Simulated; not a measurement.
# Se6Cl2Mo2Bi4, r2SCAN: a self-consistent calculation at fixed positions

Program: an electronic-structure code (development build), plane waves with its own PAW datasets. The cell is a known structure type with other elements put in, at an estimated volume. It was generated, and needn't be a real material.

## Input

Lengths are in Å, energies in eV and positions fractional. Keys for the starting density, mixing and convergence are left out.

```yaml
crystal:
  lattice:
    - [7.859703, 0.0, 0.0]
    - [0.0, 4.047938, 0.0]
    - [-2.686846, 0.0, 10.641718]
  atoms:
    - { symbol: Se, position: [0.04734, 0.25, 0.1522] }
    - { symbol: Se, position: [0.95266, 0.75, 0.8478] }
    - { symbol: Se, position: [0.20156, 0.25, 0.66381] }
    - { symbol: Se, position: [0.79844, 0.75, 0.33619] }
    - { symbol: Cl, position: [0.5955, 0.25, 0.8998] }
    - { symbol: Cl, position: [0.4045, 0.75, 0.1002] }
    - { symbol: Mo, position: [0.04709, 0.25, 0.41366] }
    - { symbol: Mo, position: [0.95291, 0.75, 0.58634] }
    - { symbol: Se, position: [0.69322, 0.25, 0.587] }
    - { symbol: Se, position: [0.30678, 0.75, 0.413] }
    - { symbol: Bi, position: [0.53023, 0.25, 0.3434] }
    - { symbol: Bi, position: [0.46977, 0.75, 0.6566] }
    - { symbol: Bi, position: [0.18924, 0.25, 0.93262] }
    - { symbol: Bi, position: [0.81076, 0.75, 0.06738] }
kpoints:
  mp_grid: { grid: [3, 5, 2], shift: [0.0, 0.5, 0.5] }
magnetization:
  spin_polarized: false
scf:
  occupations: { method: fermi_dirac, width: 0.1189 }
  lower_state_search: "off"
hamiltonian:
  pseudopotentials: { kind: paw }
  xc: r2scan
basis:
  ecutwfc: 500
```

## Result

- Free energy: -94617.9544 eV per cell, -6758.4253 eV per atom (its zero depends on the PAW datasets)
- Energy extrapolated to zero smearing: -94617.7011 eV per cell
- Valence electrons: 198
- k-points at the start of the run: 9
- Spin: not polarised

Electrons near each atom are the smooth valence density's integral over a sphere (radii in Å: Se 1.40, Cl 1.28, Mo 1.40, Bi 1.40). The spheres may overlap, only waves up to 11 Å⁻¹ are summed, and the values aren't ionic charges.

| Atom | Electrons |
|---|---|
| Se 1 | 15.07 |
| Se 2 | 15.07 |
| Se 3 | 15.10 |
| Se 4 | 15.10 |
| Cl 5 | 6.21 |
| Cl 6 | 6.21 |
| Mo 7 | 12.34 |
| Mo 8 | 12.34 |
| Se 9 | 15.11 |
| Se 10 | 15.11 |
| Bi 11 | 12.72 |
| Bi 12 | 12.72 |
| Bi 13 | 12.66 |
| Bi 14 | 12.66 |

Long-wave Fourier components of the smooth valence density, as its integral over the cell times exp(-iG·r), in electrons:

| h k l | d, Å | Re | Im |
|---|---|---|---|
| 0 0 1 | 10.642 | -26.4 | 0.00 |
| 1 0 0 | 7.621 | 24.5 | 0.00 |
| 1 0 -1 | 7.069 | 6.06 | 0.00 |
| 1 0 1 | 5.583 | 22.3 | 0.00 |
| 0 0 2 | 5.321 | 11.0 | 0.00 |
| 1 0 -2 | 4.971 | 0.72 | 0.00 |
| 1 0 2 | 3.934 | 6.01 | 0.00 |
| 2 0 -1 | 3.903 | -3.83 | 0.00 |
| 2 0 0 | 3.810 | 4.56 | 0.00 |
| 0 1 1 | 3.784 | 1.40 | 0.00 |
| 0 1 -1 | 3.784 | -1.40 | 0.00 |
| 1 1 0 | 3.575 | -21.4 | 0.00 |
| 1 -1 0 | 3.575 | 21.4 | 0.00 |
| 1 0 -3 | 3.567 | -12.2 | 0.00 |

This state isn't known to be the ground state.
